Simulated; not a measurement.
# Ru2Zn6, PBEsol: a self-consistent calculation at fixed positions

Program: an electronic-structure code (development build), plane waves with its own PAW datasets. The cell is strained, with displaced atoms. It was generated, and needn't be a real material.

## Input

Lengths are in Å, energies in eV and positions fractional. Keys for the starting density, mixing and convergence are left out.

```yaml
crystal:
  lattice:
    - [-0.009803, 3.666702, 0.014856]
    - [3.722341, -0.009803, 0.063179]
    - [1.725928, 1.797801, -7.738992]
  atoms:
    - { symbol: Ru, position: [0.06889, 0.09743, 0.783123] }
    - { symbol: Ru, position: [0.907373, 0.896456, 0.220181] }
    - { symbol: Zn, position: [0.489474, 0.99503, 0.009304] }
    - { symbol: Zn, position: [0.008884, 0.547956, 0.987549] }
    - { symbol: Zn, position: [0.71005, 0.264233, 0.529132] }
    - { symbol: Zn, position: [0.274115, 0.761178, 0.489629] }
    - { symbol: Zn, position: [0.611138, 0.772576, 0.708899] }
    - { symbol: Zn, position: [0.338283, 0.406159, 0.276958] }
kpoints:
  mp_grid: { grid: [5, 5, 3], shift: [0.0, 0.0, 0.0] }
magnetization:
  spin_polarized: false
scf:
  occupations: { method: cold, width: 0.228 }
  lower_state_search: "off"
hamiltonian:
  pseudopotentials: { kind: paw }
  xc: pbesol
basis:
  ecutwfc: 420
```

## Result

- Free energy: -31317.1977 eV per cell, -3914.6497 eV per atom (its zero depends on the PAW datasets)
- Energy extrapolated to zero smearing: -31317.1976 eV per cell
- Valence electrons: 104
- k-points at the start of the run: 38
- Spin: not polarised

Electrons near each atom are the smooth valence density's integral over a sphere (radii in Å: Ru 1.40, Zn 1.40). The spheres may overlap, only waves up to 11 Å⁻¹ are summed, and the values aren't ionic charges.

| Atom | Electrons |
|---|---|
| Ru 1 | 15.42 |
| Ru 2 | 15.24 |
| Zn 3 | 11.88 |
| Zn 4 | 11.84 |
| Zn 5 | 11.83 |
| Zn 6 | 11.66 |
| Zn 7 | 12.13 |
| Zn 8 | 11.63 |

Long-wave Fourier components of the smooth valence density, as the integral over the cell of the density times exp(-iG·r), in electrons:

| h k l | d, Å | Re | Im |
|---|---|---|---|
| 0 0 1 | 7.774 | 1.20 | 1.27 |
| 0 0 2 | 3.887 | -1.80 | -2.90 |
| 0 1 0 | 3.647 | 12.1 | 7.49 |
| 0 1 1 | 3.591 | 6.26 | 9.02 |
| 1 0 0 | 3.575 | 3.93 | -1.77 |
| 1 0 1 | 3.562 | 5.03 | -1.18 |
| 0 1 -1 | 3.072 | 4.09 | -5.87 |
| 1 0 -1 | 3.005 | 14.3 | -0.40 |
| 1 0 2 | 2.982 | 3.65 | 4.35 |
| 0 1 2 | 2.975 | -2.89 | -4.41 |
| 1 -1 0 | 2.619 | -2.62 | 6.58 |
| 1 1 1 | 2.604 | -0.33 | -0.71 |
| 0 0 3 | 2.591 | 0.80 | 4.51 |
| 1 -1 1 | 2.495 | -3.84 | -6.22 |

This state isn't known to be the ground state.
